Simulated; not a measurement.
# Fe4Si2O8, a composed functional: a self-consistent calculation at fixed positions

Program: an electronic-structure code (development build), plane waves with its own PAW datasets. The cell is strained, with displaced atoms. It was generated, and needn't be a real material.

## Input

Lengths are in Å, energies in eV and positions fractional. Keys for the starting density, mixing and convergence are left out.

```yaml
crystal:
  lattice:
    - [0.069058, 4.021651, 4.033692]
    - [4.014527, 0.043611, 4.059139]
    - [3.994918, 4.027489, 0.06322]
  atoms:
    - { symbol: Fe, position: [0.629014, 0.615836, 0.636061] }
    - { symbol: Fe, position: [0.121502, 0.625575, 0.625293] }
    - { symbol: Fe, position: [0.628476, 0.629794, 0.106925] }
    - { symbol: Fe, position: [0.619322, 0.126995, 0.626849] }
    - { symbol: Si, position: [0.008964, 0.987426, 0.002207] }
    - { symbol: Si, position: [0.251605, 0.248185, 0.250376] }
    - { symbol: O, position: [0.37088, 0.363833, 0.361763] }
    - { symbol: O, position: [0.355534, 0.877263, 0.880513] }
    - { symbol: O, position: [0.361272, 0.375025, 0.900306] }
    - { symbol: O, position: [0.886827, 0.338465, 0.887955] }
    - { symbol: O, position: [0.903191, 0.364992, 0.358562] }
    - { symbol: O, position: [0.888542, 0.876228, 0.89062] }
    - { symbol: O, position: [0.354679, 0.908404, 0.368478] }
    - { symbol: O, position: [0.890246, 0.894593, 0.340994] }
kpoints:
  mp_grid: { grid: [4, 4, 4], shift: [0.5, 0.0, 0.5] }
magnetization:
  spin_polarized: false
scf:
  occupations: { method: fermi_dirac, width: 0.0785 }
  lower_state_search: "off"
hamiltonian:
  pseudopotentials: { kind: paw }
  xc: { exchange: r2scan, correlation: pbesol }
basis:
  ecutwfc: 500
```

## Result

- Free energy: -23805.5045 eV per cell, -1700.3932 eV per atom (its zero depends on the PAW datasets)
- Energy extrapolated to zero smearing: -23805.5044 eV per cell
- Valence electrons: 120
- k-points at the start of the run: 32
- Spin: not polarised

Electrons near each atom are the smooth valence density's integral over a sphere (radii in Å: Fe 1.40, Si 1.40, O 0.95). The spheres may overlap, only waves up to 11 Å⁻¹ are summed, and the values aren't ionic charges.

| Atom | Electrons |
|---|---|
| Fe 1 | 15.85 |
| Fe 2 | 15.88 |
| Fe 3 | 15.92 |
| Fe 4 | 15.84 |
| Si 5 | 7.92 |
| Si 6 | 7.80 |
| O 7 | 5.92 |
| O 8 | 5.98 |
| O 9 | 5.94 |
| O 10 | 5.93 |
| O 11 | 5.93 |
| O 12 | 5.94 |
| O 13 | 5.94 |
| O 14 | 5.97 |

Long-wave Fourier components of the smooth valence density, as the integral over the cell of the density times exp(-iG·r), in electrons:

| h k l | d, Å | Re | Im |
|---|---|---|---|
| 1 1 1 | 4.682 | -13.5 | -15.9 |
| 0 1 0 | 4.614 | -14.7 | 14.2 |
| 0 0 1 | 4.584 | -12.1 | 15.9 |
| 1 0 0 | 4.575 | -13.8 | 14.3 |
| 1 1 0 | 4.014 | 0.21 | -0.01 |
| 1 0 1 | 4.002 | -1.76 | -0.26 |
| 0 1 1 | 3.969 | -2.31 | 0.07 |
| 1 2 1 | 2.854 | 2.06 | -0.46 |
| 2 1 1 | 2.847 | 1.92 | 1.47 |
| 1 1 2 | 2.836 | 2.28 | 0.14 |
| 0 1 -1 | 2.821 | 2.14 | 3.85 |
| 1 -1 0 | 2.801 | 2.03 | -1.48 |
| 1 0 -1 | 2.792 | 2.06 | 3.24 |
| 2 2 1 | 2.441 | 16.0 | -15.1 |

This state isn't known to be the ground state. Spin polarisation was switched off, and a magnetic state may lie much lower.
